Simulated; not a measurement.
# Pt2Si2La, r2SCAN +U with spin-orbit coupling: a self-consistent calculation at fixed positions

Program: an electronic-structure code (development build), plane waves with its own PAW datasets. The cell is a known structure type with other elements put in, then strained and with its atoms displaced. It was generated, and needn't be a real material.

## Input

Lengths are in Å, energies in eV and positions fractional. Keys for the starting density, mixing and convergence are left out.

```yaml
crystal:
  lattice:
    - [0.011494, 4.189535, 0.05294]
    - [4.122337, 0.011494, 0.058521]
    - [1.994429, 2.034941, -5.293173]
  atoms:
    - { symbol: Pt, position: [0.731067, 0.25765, 0.453538] }
    - { symbol: Pt, position: [0.248066, 0.818719, 0.487744] }
    - { symbol: Si, position: [0.378201, 0.354747, 0.238289] }
    - { symbol: Si, position: [0.614978, 0.629755, 0.783004] }
    - { symbol: La, position: [0.984504, 0.971647, 0.021503] }
kpoints:
  mp_grid: { grid: [5, 5, 4], shift: [0.0, 0.5, 0.0] }
magnetization:
  noncollinear: true
  spin_orbit: true
scf:
  occupations: { method: gaussian, width: 0.1288 }
hamiltonian:
  pseudopotentials: { kind: paw_fr }
  xc: r2scan
  hubbard:
    projectors: all-electron-ortho-atomic
    sites: [{ species: La, l: f, u_eff: 1.9 }]
basis:
  ecutwfc: 500
```

## Result

- Free energy: -32556.0410 eV per cell, -6511.2082 eV per atom (its zero depends on the PAW datasets)
- Energy extrapolated to zero smearing: -32556.0318 eV per cell
- Valence electrons: 55
- k-points at the start of the run: 51
- Spin: spinor wavefunctions, with every site's spin moment under 0.01 μB

Electrons near each atom are the smooth valence density's integral over a sphere (radii in Å: Pt 1.40, Si 1.40, La 1.40). The spheres may overlap, only waves up to 11 Å⁻¹ are summed, and the values aren't ionic charges.

| Atom | Electrons |
|---|---|
| Pt 1 | 17.25 |
| Pt 2 | 17.25 |
| Si 3 | 4.22 |
| Si 4 | 3.42 |
| La 5 | 8.25 |

Eigenvalues of the Hubbard occupation matrices (spin and orbital together):

- La 5 4f: 0.01 0.01 0.01 0.01 0.01 0.01 0.01 0.01 0.01 0.01 0.01 0.01 0.02 0.02

Long-wave Fourier components of the smooth valence density, as its integral over the cell times exp(-iG·r), in electrons:

| h k l | d, Å | Re | Im |
|---|---|---|---|
| 0 0 1 | 5.346 | -21.3 | -6.67 |
| 1 0 0 | 3.933 | 1.55 | 0.43 |
| 0 1 0 | 3.882 | 8.14 | -0.29 |
| 1 0 1 | 3.868 | 6.94 | 0.96 |
| 0 1 1 | 3.810 | -5.19 | 0.74 |
| 1 1 1 | 2.945 | -14.3 | 0.34 |
| 1 -1 0 | 2.930 | -14.4 | -6.79 |
| 1 0 -1 | 2.748 | 3.05 | 1.01 |
| 0 1 -1 | 2.733 | 2.67 | 1.86 |
| 1 0 2 | 2.682 | -0.86 | -2.87 |
| 0 0 2 | 2.673 | 19.1 | 6.26 |
| 0 1 2 | 2.660 | 11.2 | 0.69 |
| 1 1 0 | 2.621 | 20.9 | -2.38 |
| 1 -1 1 | 2.572 | 19.1 | 8.13 |

This state isn't known to be the ground state.
